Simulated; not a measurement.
# CdN2C2, PBE: a self-consistent calculation at fixed positions

Program: an electronic-structure code (development build), plane waves with its own PAW datasets. The cell is a known structure type with other elements put in, at an estimated volume. It was generated, and needn't be a real material.

## Input

Lengths are in Å, energies in eV and positions fractional. Keys for the starting density, mixing and convergence are left out.

```yaml
crystal:
  lattice:
    - [3.42067, 3.466997, 0.0]
    - [3.42067, -3.466997, 0.0]
    - [0.0, 0.0, -3.312157]
  atoms:
    - { symbol: Cd, position: [0.0, 0.0, 0.0] }
    - { symbol: "N", position: [0.25, 0.75, 0.0] }
    - { symbol: "N", position: [0.75, 0.25, 0.0] }
    - { symbol: C, position: [0.226, 0.226, 0.5] }
    - { symbol: C, position: [0.774, 0.774, 0.5] }
kpoints:
  mp_grid: { grid: [4, 4, 5], shift: [0.5, 0.5, 0.5] }
magnetization:
  spin_polarized: false
scf:
  occupations: { method: fermi_dirac }
  lower_state_search: "off"
hamiltonian:
  pseudopotentials: { kind: paw }
  xc: pbe
basis:
  ecutwfc: 420
```

## Result

- Free energy: -9500.8487 eV per cell, -1900.1697 eV per atom (its zero depends on the PAW datasets)
- Energy extrapolated to zero smearing: -9500.7848 eV per cell
- Valence electrons: 38
- k-points at the start of the run: 18
- Spin: not polarised

Electrons near each atom are the smooth valence density's integral over a sphere (radii in Å: Cd 1.40, N 1.02, C 1.06). The spheres may overlap, only waves up to 11 Å⁻¹ are summed, and the values aren't ionic charges.

| Atom | Electrons |
|---|---|
| Cd 1 | 20.31 |
| N 2 | 4.58 |
| N 3 | 4.58 |
| C 4 | 3.03 |
| C 5 | 3.03 |

Long-wave Fourier components of the smooth valence density, as the integral over the cell of the density times exp(-iG·r), in electrons:

| h k l | d, Å | Re | Im |
|---|---|---|---|
| 1 0 0 | 4.870 | 17.6 | 0.00 |
| 0 1 0 | 4.870 | 17.6 | 0.00 |
| 1 -1 0 | 3.467 | 12.2 | 0.00 |
| 1 1 0 | 3.421 | 17.1 | 0.00 |
| 0 0 1 | 3.312 | 16.5 | 0.00 |
| 0 1 1 | 2.739 | 11.9 | 0.00 |
| 0 1 -1 | 2.739 | 11.9 | 0.00 |
| 1 0 1 | 2.739 | 11.9 | 0.00 |
| 1 0 -1 | 2.739 | 11.9 | 0.00 |
| 2 0 0 | 2.435 | 3.18 | 0.00 |
| 0 2 0 | 2.435 | 3.18 | 0.00 |
| 1 -1 1 | 2.395 | 3.01 | 0.00 |
| 1 -1 -1 | 2.395 | 3.01 | 0.00 |
| 1 1 1 | 2.380 | 19.0 | 0.00 |

This state isn't known to be the ground state.
